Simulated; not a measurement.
# Br12V4, a composed functional: a self-consistent calculation at fixed positions

Program: an electronic-structure code (development build), plane waves with its own PAW datasets. The cell is a known structure type with other elements put in, then strained and with its atoms displaced. It was generated, and needn't be a real material.

## Input

Lengths are in Å, energies in eV and positions fractional. Keys for the starting density, mixing and convergence are left out.

```yaml
crystal:
  lattice:
    - [10.969159, 0.000121, -0.001138]
    - [6.4e-05, 5.843067, 0.000275]
    - [-0.000657, 0.000298, 6.332156]
  atoms:
    - { symbol: Br, position: [0.607072, 0.25754, 0.60495] }
    - { symbol: Br, position: [0.9003, 0.257929, 0.594245] }
    - { symbol: Br, position: [0.09789, 0.741217, 0.407441] }
    - { symbol: Br, position: [0.398764, 0.743434, 0.404027] }
    - { symbol: V, position: [0.254402, 0.016369, 0.26039] }
    - { symbol: V, position: [0.256164, 0.485383, 0.245035] }
    - { symbol: V, position: [0.7471, 0.972792, 0.751764] }
    - { symbol: V, position: [0.747785, 0.523092, 0.748941] }
    - { symbol: Br, position: [0.406603, 0.265304, 0.107662] }
    - { symbol: Br, position: [0.082992, 0.243669, 0.086596] }
    - { symbol: Br, position: [0.908331, 0.758092, 0.914039] }
    - { symbol: Br, position: [0.591606, 0.755518, 0.903538] }
    - { symbol: Br, position: [0.243698, 0.254233, 0.566526] }
    - { symbol: Br, position: [0.75411, 0.761109, 0.426396] }
    - { symbol: Br, position: [0.24899, 0.755769, 0.962202] }
    - { symbol: Br, position: [0.755912, 0.239037, 0.037972] }
kpoints:
  mp_grid: { grid: [2, 3, 3], shift: [0.0, 0.5, 0.0] }
magnetization:
  spin_polarized: false
scf:
  occupations: { method: fermi_dirac, width: 0.0425 }
  lower_state_search: "off"
hamiltonian:
  pseudopotentials: { kind: paw }
  xc: { exchange: r2scan, correlation: pbe }
basis:
  ecutwfc: 500
```

## Result

- Free energy: -45190.5020 eV per cell, -2824.4064 eV per atom (its zero depends on the PAW datasets)
- Energy extrapolated to zero smearing: -45190.3995 eV per cell
- Valence electrons: 136
- k-points at the start of the run: 10
- Spin: not polarised

Electrons near each atom are the smooth valence density's integral over a sphere (radii in Å: Br 1.40, V 1.40). The spheres may overlap, only waves up to 11 Å⁻¹ are summed, and the values aren't ionic charges.

| Atom | Electrons |
|---|---|
| Br 1 | 6.26 |
| Br 2 | 6.19 |
| Br 3 | 6.19 |
| Br 4 | 6.25 |
| V 5 | 12.35 |
| V 6 | 12.49 |
| V 7 | 12.51 |
| V 8 | 12.41 |
| Br 9 | 6.30 |
| Br 10 | 6.15 |
| Br 11 | 6.22 |
| Br 12 | 6.27 |
| Br 13 | 6.23 |
| Br 14 | 6.22 |
| Br 15 | 6.25 |
| Br 16 | 6.25 |

Long-wave Fourier components of the smooth valence density, as its integral over the cell times exp(-iG·r), in electrons:

| h k l | d, Å | Re | Im |
|---|---|---|---|
| 1 0 0 | 10.969 | 0.06 | 0.51 |
| 0 0 1 | 6.332 | 0.57 | -0.25 |
| 0 1 0 | 5.843 | -0.15 | 1.33 |
| 2 0 0 | 5.485 | -50.0 | 1.15 |
| 1 0 -1 | 5.484 | 50.8 | 0.40 |
| 1 0 1 | 5.484 | -50.5 | 1.15 |
| 1 1 0 | 5.157 | -3.57 | 0.51 |
| 1 -1 0 | 5.157 | 4.92 | 1.56 |
| 0 1 1 | 4.294 | -2.80 | 0.30 |
| 0 1 -1 | 4.294 | 3.53 | 0.03 |
| 2 0 -1 | 4.146 | -1.76 | 0.64 |
| 2 0 1 | 4.145 | 5.17 | -0.01 |
| 1 -1 -1 | 3.999 | 0.38 | 1.05 |
| 2 1 0 | 3.999 | -0.66 | -1.82 |

This state isn't known to be the ground state.
